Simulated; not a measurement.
# BeAs, PBE: a self-consistent calculation at fixed positions

Program: an electronic-structure code (development build), plane waves with its own PAW datasets. The cell is a known structure type with other elements put in, at an estimated volume. It was generated, and needn't be a real material.

## Input

Lengths are in Å, energies in eV and positions fractional. Keys for the starting density, mixing and convergence are left out.

```yaml
crystal:
  lattice:
    - [3.088019, 0.0, 0.0]
    - [0.0, 3.088019, 0.0]
    - [0.0, 0.0, 3.088019]
  atoms:
    - { symbol: Be, position: [0.0, 0.0, 0.0] }
    - { symbol: As, position: [0.5, 0.5, 0.5] }
kpoints:
  mp_grid: { grid: [6, 6, 6], shift: [0.5, 0.5, 0.5] }
magnetization:
  spin_polarized: false
scf:
  occupations: { method: fermi_dirac }
  lower_state_search: "off"
hamiltonian:
  pseudopotentials: { kind: paw }
  xc: pbe
basis:
  ecutwfc: 420
```

## Result

- Free energy: -4947.7388 eV per cell, -2473.8694 eV per atom (its zero depends on the PAW datasets)
- Energy extrapolated to zero smearing: -4947.7250 eV per cell
- Valence electrons: 17
- k-points at the start of the run: 10
- Spin: not polarised

Electrons near each atom are the smooth valence density's integral over a sphere (radii in Å: Be 1.31, As 1.40). The spheres may overlap, only waves up to 11 Å⁻¹ are summed, and the values aren't ionic charges.

| Atom | Electrons |
|---|---|
| Be 1 | 1.55 |
| As 2 | 13.98 |

Long-wave Fourier components of the smooth valence density, as its integral over the cell times exp(-iG·r), in electrons:

| h k l | d, Å | Re | Im |
|---|---|---|---|
| 0 0 1 | 3.088 | -9.68 | 0.00 |
| 0 1 0 | 3.088 | -9.68 | 0.00 |
| 1 0 0 | 3.088 | -9.68 | 0.00 |
| 0 1 1 | 2.184 | 7.83 | 0.00 |
| 0 1 -1 | 2.184 | 7.83 | 0.00 |
| 1 0 1 | 2.184 | 7.83 | 0.00 |
| 1 0 -1 | 2.184 | 7.83 | 0.00 |
| 1 1 0 | 2.184 | 7.83 | 0.00 |
| 1 -1 0 | 2.184 | 7.83 | 0.00 |
| 1 1 1 | 1.783 | -6.37 | 0.00 |
| 1 1 -1 | 1.783 | -6.37 | 0.00 |
| 1 -1 1 | 1.783 | -6.37 | 0.00 |
| 1 -1 -1 | 1.783 | -6.37 | 0.00 |
| 0 0 2 | 1.544 | 5.22 | 0.00 |

This state isn't known to be the ground state.
